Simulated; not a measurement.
# Ni3Cd3O6Sn2Ca6H4, a composed functional: a self-consistent calculation at fixed positions

Program: an electronic-structure code (development build), plane waves with its own PAW datasets. The cell is a stack of two films. It was generated, and needn't be a real material.

## Input

Lengths are in Å, energies in eV and positions fractional. Keys for the starting density, mixing and convergence are left out.

```yaml
crystal:
  lattice:
    - [6.288765, 0.107615, -0.06796]
    - [-0.153722, -8.391184, -0.010602]
    - [-0.176725, 0.0193, 15.93126]
  atoms:
    - { symbol: Ni, position: [0.415611, 0.158206, 0.419394] }
    - { symbol: Ni, position: [0.479365, 0.966729, 0.253479] }
    - { symbol: Cd, position: [0.208872, 0.708141, 0.593931] }
    - { symbol: Cd, position: [0.237581, 0.375396, 0.070391] }
    - { symbol: Cd, position: [0.83011, 0.532433, 0.316943] }
    - { symbol: Ni, position: [0.892811, 0.042615, 0.334597] }
    - { symbol: O, position: [0.442544, 0.3337, 0.520554] }
    - { symbol: O, position: [0.405404, 0.738933, 0.115931] }
    - { symbol: O, position: [0.034835, 0.30625, 0.575471] }
    - { symbol: O, position: [0.036351, 0.757537, 0.083165] }
    - { symbol: O, position: [0.098451, 0.092116, 0.462568] }
    - { symbol: O, position: [0.144189, 0.964575, 0.177235] }
    - { symbol: Sn, position: [0.826549, 0.891865, 0.76787] }
    - { symbol: Sn, position: [0.340065, 0.414301, 0.894814] }
    - { symbol: Ca, position: [0.834444, 0.173414, 0.957894] }
    - { symbol: Ca, position: [0.274362, 0.136867, 0.687342] }
    - { symbol: Ca, position: [0.797982, 0.696853, 0.925122] }
    - { symbol: Ca, position: [0.310357, 0.661226, 0.731156] }
    - { symbol: Ca, position: [0.320224, 0.960201, 0.875124] }
    - { symbol: Ca, position: [0.793172, 0.34321, 0.805641] }
    - { symbol: H, position: [0.562533, 0.395337, 0.709462] }
    - { symbol: H, position: [0.016076, 0.920012, 0.952883] }
    - { symbol: H, position: [0.552798, 0.915326, 0.955352] }
    - { symbol: H, position: [0.07053, 0.379686, 0.718343] }
kpoints:
  mp_grid: { grid: [3, 2, 2], shift: [0.0, 0.5, 0.0] }
magnetization:
  spin_polarized: false
scf:
  occupations: { method: fermi_dirac }
  lower_state_search: "off"
hamiltonian:
  pseudopotentials: { kind: paw }
  xc: { exchange: slater, correlation: lda }
basis:
  ecutwfc: 420
```

## Result

- Free energy: -67420.6694 eV per cell, -2809.1946 eV per atom (its zero depends on the PAW datasets)
- Energy extrapolated to zero smearing: -67420.0098 eV per cell
- Valence electrons: 242
- k-points at the start of the run: 6
- Spin: not polarised

Electrons near each atom are the smooth valence density's integral over a sphere (radii in Å: Ni 1.38, Cd 1.40, O 0.95, Sn 1.40, Ca 1.40, H 0.66). The spheres may overlap, only waves up to 11 Å⁻¹ are summed, and the values aren't ionic charges.

| Atom | Electrons |
|---|---|
| Ni 1 | 16.86 |
| Ni 2 | 16.75 |
| Cd 3 | 18.76 |
| Cd 4 | 18.55 |
| Cd 5 | 18.54 |
| Ni 6 | 16.73 |
| O 7 | 5.21 |
| O 8 | 5.13 |
| O 9 | 5.15 |
| O 10 | 5.14 |
| O 11 | 5.22 |
| O 12 | 5.14 |
| Sn 13 | 12.15 |
| Sn 14 | 12.15 |
| Ca 15 | 8.34 |
| Ca 16 | 8.25 |
| Ca 17 | 8.34 |
| Ca 18 | 8.58 |
| Ca 19 | 8.45 |
| Ca 20 | 8.47 |
| H 21 | 0.57 |
| H 22 | 0.58 |
| H 23 | 0.62 |
| H 24 | 0.55 |

Long-wave Fourier components of the smooth valence density, as its integral over the cell times exp(-iG·r), in electrons:

| h k l | d, Å | Re | Im |
|---|---|---|---|
| 0 0 1 | 15.928 | 0.63 | -1.57 |
| 0 1 0 | 8.387 | 16.9 | -10.1 |
| 0 0 2 | 7.964 | -13.8 | 26.7 |
| 0 1 -1 | 7.431 | -6.60 | 26.5 |
| 0 1 1 | 7.412 | -25.5 | -11.9 |
| 1 0 0 | 6.285 | 6.25 | -34.9 |
| 1 0 -1 | 5.890 | -15.4 | -0.32 |
| 1 0 1 | 5.803 | 14.8 | 6.69 |
| 0 1 -2 | 5.784 | -49.8 | -45.2 |
| 0 1 2 | 5.766 | 3.15 | -6.73 |
| 0 0 3 | 5.309 | 19.6 | 4.51 |
| 1 -1 0 | 5.117 | 0.50 | -4.90 |
| 1 0 -2 | 4.987 | 57.5 | -27.6 |
| 1 1 0 | 4.946 | -12.1 | 13.7 |

This state isn't known to be the ground state.
